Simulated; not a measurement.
# Cd2Er4S8, a composed functional: a self-consistent calculation at fixed positions

Program: an electronic-structure code (development build), plane waves with its own PAW datasets. The cell matches entry 1525393 of the Crystallography Open Database, at 1.036 times its volume per atom.

## Input

Lengths are in Å, energies in eV and positions fractional. Keys for the starting density, mixing and convergence are left out.

```yaml
crystal:
  lattice:
    - [0.0, 5.61648903, 5.61648903]
    - [5.61648903, 0.0, 5.61648903]
    - [5.61648903, 5.61648903, 0.0]
  atoms:
    - { symbol: Cd, position: [0.125, 0.125, 0.125] }
    - { symbol: Cd, position: [0.875, 0.875, 0.875] }
    - { symbol: Er, position: [0.5, 0.5, 0.5] }
    - { symbol: Er, position: [0.0, 0.5, 0.5] }
    - { symbol: Er, position: [0.5, 0.5, 0.0] }
    - { symbol: Er, position: [0.5, 0.0, 0.5] }
    - { symbol: S, position: [0.2591, 0.2591, 0.2591] }
    - { symbol: S, position: [0.2773, 0.7409, 0.7409] }
    - { symbol: S, position: [0.2591, 0.2591, 0.7227] }
    - { symbol: S, position: [0.7409, 0.2773, 0.7409] }
    - { symbol: S, position: [0.7227, 0.2591, 0.2591] }
    - { symbol: S, position: [0.7409, 0.7409, 0.7409] }
    - { symbol: S, position: [0.2591, 0.7227, 0.2591] }
    - { symbol: S, position: [0.7409, 0.7409, 0.2773] }
kpoints:
  mp_grid: { grid: [3, 3, 3], shift: [0.0, 0.0, 0.0] }
magnetization:
  spin_polarized: false
scf:
  occupations: { method: fermi_dirac, width: 0.0231 }
  lower_state_search: "off"
hamiltonian:
  pseudopotentials: { kind: paw }
  xc:
    exchange: { pbe: { weight: 1.0, kappa: 0.908, mu: 0.174 } }
    correlation: lyp
basis:
  ecutwfc: 420
```

## Result

- Free energy: -71683.3240 eV per cell, -5120.2374 eV per atom (its zero depends on the PAW datasets)
- Energy extrapolated to zero smearing: -71683.2265 eV per cell
- Valence electrons: 176
- k-points at the start of the run: 4
- Spin: not polarised

Electrons near each atom are the smooth valence density's integral over a sphere (radii in Å: Cd 1.40, Er 1.40, S 1.32). The spheres may overlap, only waves up to 11 Å⁻¹ are summed, and the values aren't ionic charges.

| Atom | Electrons |
|---|---|
| Cd 1 | 18.63 |
| Cd 2 | 18.63 |
| Er 3 | 20.01 |
| Er 4 | 20.01 |
| Er 5 | 20.01 |
| Er 6 | 20.01 |
| S 7 | 5.37 |
| S 8 | 5.37 |
| S 9 | 5.37 |
| S 10 | 5.37 |
| S 11 | 5.37 |
| S 12 | 5.37 |
| S 13 | 5.37 |
| S 14 | 5.37 |

Long-wave Fourier components of the smooth valence density, as its integral over the cell times exp(-iG·r), in electrons:

| h k l | d, Å | Re | Im |
|---|---|---|---|
| 0 0 1 | 6.485 | -17.2 | 0.00 |
| 0 1 0 | 6.485 | -17.2 | 0.00 |
| 1 0 0 | 6.485 | -17.2 | 0.00 |
| 1 1 1 | 6.485 | 17.2 | 0.00 |
| 0 1 -1 | 3.971 | 31.5 | 0.00 |
| 1 0 -1 | 3.971 | 31.5 | 0.00 |
| 1 1 2 | 3.971 | -31.5 | 0.00 |
| 1 2 1 | 3.971 | -31.5 | 0.00 |
| 1 -1 0 | 3.971 | 31.5 | 0.00 |
| 2 1 1 | 3.971 | -31.5 | 0.00 |
| 0 1 2 | 3.387 | -50.8 | 0.00 |
| 0 2 1 | 3.387 | -50.8 | 0.00 |
| 1 0 2 | 3.387 | -50.8 | 0.00 |
| 1 1 -1 | 3.387 | 50.8 | 0.00 |

This state isn't known to be the ground state.
